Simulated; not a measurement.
# Cu2ZnSnS4, r2SCAN +U: a self-consistent calculation at fixed positions

Program: an electronic-structure code (development build), plane waves with its own PAW datasets. The cell matches entry 4328658 of the Crystallography Open Database, at 0.966 times its volume per atom.

## Input

Lengths are in Å, energies in eV and positions fractional. Keys for the starting density, mixing and convergence are left out.

```yaml
crystal:
  lattice:
    - [-2.68562859, 2.68562859, 5.36196606]
    - [2.68562859, -2.68562859, 5.36196606]
    - [2.68562859, 2.68562859, -5.36196606]
  atoms:
    - { symbol: Cu, position: [0.0, 0.0, 0.0] }
    - { symbol: Cu, position: [0.75, 0.25, 0.5] }
    - { symbol: Zn, position: [0.25, 0.75, 0.5] }
    - { symbol: Sn, position: [0.5, 0.5, 0.0] }
    - { symbol: S, position: [0.37161, 0.88441, 0.9996] }
    - { symbol: S, position: [0.11559, 0.11519, 0.4872] }
    - { symbol: S, position: [0.88481, 0.37201, 0.0004] }
    - { symbol: S, position: [0.62799, 0.62839, 0.5128] }
kpoints:
  mp_grid: { grid: [4, 4, 5], shift: [0.0, 0.0, 0.0] }
magnetization:
  spin_polarized: false
scf:
  occupations: { method: fermi_dirac }
hamiltonian:
  pseudopotentials: { kind: paw }
  xc: r2scan
  hubbard:
    projectors: atomic
    sites: [{ species: Cu, l: d, u: 5.79, j: 0.91 }]
basis:
  ecutwfc: 500
```

## Result

- Free energy: -26253.9949 eV per cell, -3281.7494 eV per atom (its zero depends on the PAW datasets)
- Energy extrapolated to zero smearing: -26253.9948 eV per cell
- Valence electrons: 88
- k-points at the start of the run: 42
- Spin: not polarised

Electrons near each atom are the smooth valence density's integral over a sphere (radii in Å: Cu 1.40, Zn 1.40, Sn 1.40, S 1.32). The spheres may overlap, only waves up to 11 Å⁻¹ are summed, and the values aren't ionic charges.

| Atom | Electrons |
|---|---|
| Cu 1 | 18.84 |
| Cu 2 | 18.82 |
| Zn 3 | 11.58 |
| Sn 4 | 12.47 |
| S 5 | 5.52 |
| S 6 | 5.52 |
| S 7 | 5.52 |
| S 8 | 5.52 |

Eigenvalues of the Hubbard occupation matrices (for one spin):

- Cu 1 3d: 0.99 0.99 0.99 0.99 0.99
- Cu 2 3d: 0.99 0.99 0.99 0.99 0.99

Long-wave Fourier components of the smooth valence density, as its integral over the cell times exp(-iG·r), in electrons:

| h k l | d, Å | Re | Im |
|---|---|---|---|
| 1 1 -1 | 5.362 | 0.11 | 0.00 |
| 1 0 0 | 4.803 | 6.64 | 6.79 |
| 0 1 0 | 4.803 | 6.64 | -6.79 |
| 0 1 -1 | 4.803 | 6.64 | 6.79 |
| 1 0 -1 | 4.803 | 6.64 | -6.79 |
| 0 0 1 | 3.798 | 0.14 | 0.00 |
| 1 -1 0 | 3.798 | 0.14 | 0.00 |
| 1 1 0 | 3.099 | 46.5 | -11.1 |
| 0 2 -1 | 3.099 | 46.5 | 11.1 |
| 1 1 -2 | 3.099 | 46.5 | -11.1 |
| 2 0 -1 | 3.099 | 46.5 | 11.1 |
| 1 2 -1 | 2.976 | 6.34 | 6.24 |
| 1 2 -2 | 2.976 | 6.34 | -6.24 |
| 2 1 -2 | 2.976 | 6.34 | 6.24 |

This state isn't known to be the ground state.
